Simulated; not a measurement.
# Se4Nb2Na2, a composed functional: a self-consistent calculation at fixed positions

Program: an electronic-structure code (development build), plane waves with its own PAW datasets. The cell matches entry 1538426 of the Crystallography Open Database, at 0.974 times its volume per atom.

## Input

Lengths are in Å, energies in eV and positions fractional. Keys for the starting density, mixing and convergence are left out.

```yaml
crystal:
  lattice:
    - [3.44542298, 0.0, 0.0]
    - [-1.72271149, 2.98381956, 0.0]
    - [0.0, 0.0, 15.23083126]
  atoms:
    - { symbol: Se, position: [0.3333, 0.6667, 0.141] }
    - { symbol: Se, position: [0.6666, 0.3333, 0.641] }
    - { symbol: Se, position: [0.3333, 0.6667, 0.359] }
    - { symbol: Se, position: [0.6667, 0.3334, 0.859] }
    - { symbol: Nb, position: [0.0, 0.0, 0.25] }
    - { symbol: Nb, position: [0.0, 0.0, 0.75] }
    - { symbol: Na, position: [0.0, 0.0, 0.0] }
    - { symbol: Na, position: [0.0, 0.0, 0.5] }
kpoints:
  mp_grid: { grid: [6, 6, 2], shift: [0.0, 0.0, 0.0] }
magnetization:
  spin_polarized: false
scf:
  occupations: { method: fermi_dirac, width: 0.0809 }
  lower_state_search: "off"
hamiltonian:
  pseudopotentials: { kind: paw }
  xc: { exchange: rpw86, correlation: pbe }
basis:
  ecutwfc: 420
```

## Result

- Free energy: -34192.9522 eV per cell, -4274.1190 eV per atom (its zero depends on the PAW datasets)
- Energy extrapolated to zero smearing: -34192.9493 eV per cell
- Valence electrons: 108
- k-points at the start of the run: 26
- Spin: not polarised

Electrons near each atom are the smooth valence density's integral over a sphere (radii in Å: Se 1.40, Nb 1.40, Na 1.40). The spheres may overlap, only waves up to 11 Å⁻¹ are summed, and the values aren't ionic charges.

| Atom | Electrons |
|---|---|
| Se 1 | 15.26 |
| Se 2 | 15.26 |
| Se 3 | 15.26 |
| Se 4 | 15.26 |
| Nb 5 | 11.51 |
| Nb 6 | 11.51 |
| Na 7 | 8.31 |
| Na 8 | 8.31 |

Long-wave Fourier components of the smooth valence density, as its integral over the cell times exp(-iG·r), in electrons:

| h k l | d, Å | Re | Im |
|---|---|---|---|
| 0 0 2 | 7.615 | -18.4 | 0.00 |
| 0 0 4 | 3.808 | -14.6 | 0.00 |
| 1 -1 0 | 2.984 | 4.98 | -0.01 |
| 1 0 0 | 2.984 | 4.99 | 0.00 |
| 0 1 0 | 2.984 | 4.99 | 0.00 |
| 1 -1 1 | 2.928 | 28.8 | 0.01 |
| 1 -1 -1 | 2.928 | -28.8 | -0.01 |
| 1 0 1 | 2.928 | -28.8 | 0.00 |
| 1 0 -1 | 2.928 | 28.8 | 0.01 |
| 0 1 1 | 2.928 | 28.8 | 0.00 |
| 0 1 -1 | 2.928 | -28.8 | 0.01 |
| 1 -1 2 | 2.778 | 4.65 | 0.00 |
| 1 -1 -2 | 2.778 | 4.65 | 0.00 |
| 1 0 2 | 2.778 | 4.65 | 0.01 |

This state isn't known to be the ground state.
